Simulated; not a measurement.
# Lu2S2Ru2, r2SCAN: a self-consistent calculation at fixed positions

Program: an electronic-structure code (development build), plane waves with its own PAW datasets. The cell is disordered. It was generated, and needn't be a real material.

## Input

Lengths are in Å, energies in eV and positions fractional. Keys for the starting density, mixing and convergence are left out.

```yaml
crystal:
  lattice:
    - [5.027775, 0.077455, -0.495512]
    - [-0.61283, 4.733508, -0.40688]
    - [0.472373, -0.182658, 4.722529]
  atoms:
    - { symbol: Lu, position: [0.195767, 0.635556, 0.33438] }
    - { symbol: Lu, position: [0.501598, 0.129946, 0.067491] }
    - { symbol: S, position: [0.661755, 0.111109, 0.558265] }
    - { symbol: S, position: [0.033395, 0.470306, 0.813682] }
    - { symbol: Ru, position: [0.590077, 0.58868, 0.74799] }
    - { symbol: Ru, position: [0.99724, 0.968818, 0.824426] }
kpoints:
  mp_grid: { grid: [4, 4, 4], shift: [0.5, 0.5, 0.5] }
magnetization:
  spin_polarized: false
scf:
  occupations: { method: fermi_dirac, width: 0.0353 }
  lower_state_search: "off"
hamiltonian:
  pseudopotentials: { kind: paw }
  xc: r2scan
basis:
  ecutwfc: 500
```

## Result

- Free energy: -43082.1043 eV per cell, -7180.3507 eV per atom (its zero depends on the PAW datasets)
- Energy extrapolated to zero smearing: -43082.0985 eV per cell
- Valence electrons: 94
- k-points at the start of the run: 32
- Spin: not polarised

Electrons near each atom are the smooth valence density's integral over a sphere (radii in Å: Lu 1.40, S 1.32, Ru 1.40). The spheres may overlap, only waves up to 11 Å⁻¹ are summed, and the values aren't ionic charges.

| Atom | Electrons |
|---|---|
| Lu 1 | 22.96 |
| Lu 2 | 23.19 |
| S 3 | 5.69 |
| S 4 | 5.71 |
| Ru 5 | 15.27 |
| Ru 6 | 15.42 |

Long-wave Fourier components of the smooth valence density, as its integral over the cell times exp(-iG·r), in electrons:

| h k l | d, Å | Re | Im |
|---|---|---|---|
| 1 0 0 | 5.025 | -10.2 | -9.70 |
| 0 1 0 | 4.720 | 1.45 | 6.34 |
| 0 0 1 | 4.706 | 11.9 | 3.24 |
| 1 -1 0 | 3.635 | -14.7 | -6.43 |
| 0 1 -1 | 3.585 | 19.3 | -20.5 |
| 1 0 -1 | 3.458 | 9.04 | 1.13 |
| 1 0 1 | 3.412 | -33.3 | 11.2 |
| 1 1 0 | 3.274 | 8.93 | 24.9 |
| 0 1 1 | 3.127 | 18.5 | -12.6 |
| 1 -1 1 | 3.019 | 3.67 | 18.1 |
| 1 1 -1 | 2.827 | -34.7 | -4.91 |
| 1 -1 -1 | 2.753 | 1.52 | -46.6 |
| 1 1 1 | 2.566 | 10.7 | 9.50 |
| 2 0 0 | 2.513 | 15.8 | -19.6 |

This state isn't known to be the ground state.
